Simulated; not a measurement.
# SrZrO3, a composed functional: a self-consistent calculation at fixed positions

Program: an electronic-structure code (development build), plane waves with its own PAW datasets. The cell matches entry 1010424 of the Crystallography Open Database, at 1.009 times its volume per atom.

## Input

Lengths are in Å, energies in eV and positions fractional. Keys for the starting density, mixing and convergence are left out.

```yaml
crystal:
  lattice:
    - [4.101229, 0.0, 0.0]
    - [0.0, 4.101229, 0.0]
    - [0.0, 0.0, 4.101229]
  atoms:
    - { symbol: Sr, position: [0.5, 0.5, 0.5] }
    - { symbol: Zr, position: [0.0, 0.0, 0.0] }
    - { symbol: O, position: [0.5, 0.0, 0.0] }
    - { symbol: O, position: [0.0, 0.5, 0.0] }
    - { symbol: O, position: [0.0, 0.0, 0.5] }
kpoints:
  mp_grid: { grid: [3, 3, 3], shift: [0, 0, 0] }
magnetization:
  spin_polarized: false
scf:
  occupations: { method: fermi_dirac }
hamiltonian:
  pseudopotentials: { kind: paw }
  xc: { preset: r2scan0, exx: 0.305 }
basis:
  ecutwfc: 500
```

## Result

The hybrid ran on the mesh above. Its free energy and density were then corrected to a 5×5×5 mesh, by adding the change that an r2SCAN run showed between the two meshes.

- Free energy: -9463.4209 eV per cell, -1892.6842 eV per atom (its zero depends on the PAW datasets)
- Valence electrons: 40
- k-points at the start of the run: 4
- Spin: not polarised

Electrons near each atom are the smooth valence density's integral over a sphere (radii in Å: Sr 1.40, Zr 1.40, O 0.95). The spheres may overlap, only waves up to 11 Å⁻¹ are summed, and the values aren't ionic charges.

| Atom | Electrons |
|---|---|
| Sr 1 | 7.94 |
| Zr 2 | 10.60 |
| O 3 | 5.83 |
| O 4 | 5.83 |
| O 5 | 5.83 |

Long-wave Fourier components of the smooth valence density, as its integral over the cell times exp(-iG·r), in electrons:

| h k l | d, Å | Re | Im |
|---|---|---|---|
| 0 0 1 | 4.101 | 6.84 | 0.00 |
| 0 1 0 | 4.101 | 6.84 | 0.00 |
| 1 0 0 | 4.101 | 6.84 | 0.00 |
| 0 1 1 | 2.900 | 5.51 | 0.00 |
| 0 1 -1 | 2.900 | 5.51 | 0.00 |
| 1 0 1 | 2.900 | 5.51 | 0.00 |
| 1 0 -1 | 2.900 | 5.51 | 0.00 |
| 1 1 0 | 2.900 | 5.51 | 0.00 |
| 1 -1 0 | 2.900 | 5.51 | 0.00 |
| 1 1 1 | 2.368 | -10.4 | 0.00 |
| 1 1 -1 | 2.368 | -10.4 | 0.00 |
| 1 -1 1 | 2.368 | -10.4 | 0.00 |
| 1 -1 -1 | 2.368 | -10.4 | 0.00 |
| 0 0 2 | 2.051 | 15.4 | 0.00 |

This state isn't known to be the ground state.
